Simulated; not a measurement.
# N2Ag2O2C2, PBE: a self-consistent calculation at fixed positions

Program: an electronic-structure code (development build), plane waves with its own PAW datasets. The cell is strained, with displaced atoms. It was generated, and needn't be a real material.

## Input

Lengths are in Å, energies in eV and positions fractional. Keys for the starting density, mixing and convergence are left out.

```yaml
crystal:
  lattice:
    - [5.528753, 0.018402, -0.007112]
    - [0.021424, 6.240436, 0.006749]
    - [-0.004439, 0.003618, 3.647999]
  atoms:
    - { symbol: "N", position: [0.78323, 0.254739, 0.220654] }
    - { symbol: "N", position: [0.213349, 0.748722, 0.772285] }
    - { symbol: Ag, position: [0.989437, 0.002772, 0.008778] }
    - { symbol: Ag, position: [0.00438, 0.501794, 0.003803] }
    - { symbol: O, position: [0.366747, 0.247724, 0.443459] }
    - { symbol: O, position: [0.616856, 0.749995, 0.543998] }
    - { symbol: C, position: [0.584667, 0.248385, 0.33918] }
    - { symbol: C, position: [0.425514, 0.743214, 0.667877] }
kpoints:
  mp_grid: { grid: [3, 3, 5], shift: [0.0, 0.0, 0.0] }
magnetization:
  spin_polarized: false
scf:
  occupations: { method: fermi_dirac }
  lower_state_search: "off"
hamiltonian:
  pseudopotentials: { kind: paw }
  xc: pbe
basis:
  ecutwfc: 420
```

## Result

- Free energy: -17582.5096 eV per cell, -2197.8137 eV per atom (its zero depends on the PAW datasets)
- Energy extrapolated to zero smearing: -17582.5096 eV per cell
- Valence electrons: 68
- k-points at the start of the run: 23
- Spin: not polarised

Electrons near each atom are the smooth valence density's integral over a sphere (radii in Å: N 1.02, Ag 1.40, O 0.95, C 1.06). The spheres may overlap, only waves up to 11 Å⁻¹ are summed, and the values aren't ionic charges.

| Atom | Electrons |
|---|---|
| N 1 | 5.44 |
| N 2 | 5.31 |
| Ag 3 | 18.01 |
| Ag 4 | 18.03 |
| O 5 | 5.84 |
| O 6 | 6.04 |
| C 7 | 5.32 |
| C 8 | 5.66 |

Long-wave Fourier components of the smooth valence density, as its integral over the cell times exp(-iG·r), in electrons:

| h k l | d, Å | Re | Im |
|---|---|---|---|
| 0 1 0 | 6.240 | -0.21 | -0.12 |
| 1 0 0 | 5.529 | 21.7 | 0.38 |
| 1 1 0 | 4.152 | 3.42 | 0.91 |
| 1 -1 0 | 4.124 | -3.48 | 1.76 |
| 0 0 1 | 3.648 | 17.8 | -1.40 |
| 0 1 1 | 3.152 | -13.7 | -0.74 |
| 0 1 -1 | 3.147 | 13.5 | 0.17 |
| 0 2 0 | 3.120 | 5.47 | -0.96 |
| 1 0 -1 | 3.048 | 27.1 | 1.66 |
| 1 0 1 | 3.041 | 40.0 | -0.11 |
| 2 0 0 | 2.764 | 19.7 | 0.70 |
| 1 1 -1 | 2.741 | 2.41 | 1.40 |
| 1 1 1 | 2.740 | 8.79 | 1.32 |
| 1 -1 -1 | 2.737 | -2.26 | 1.38 |

This state isn't known to be the ground state.
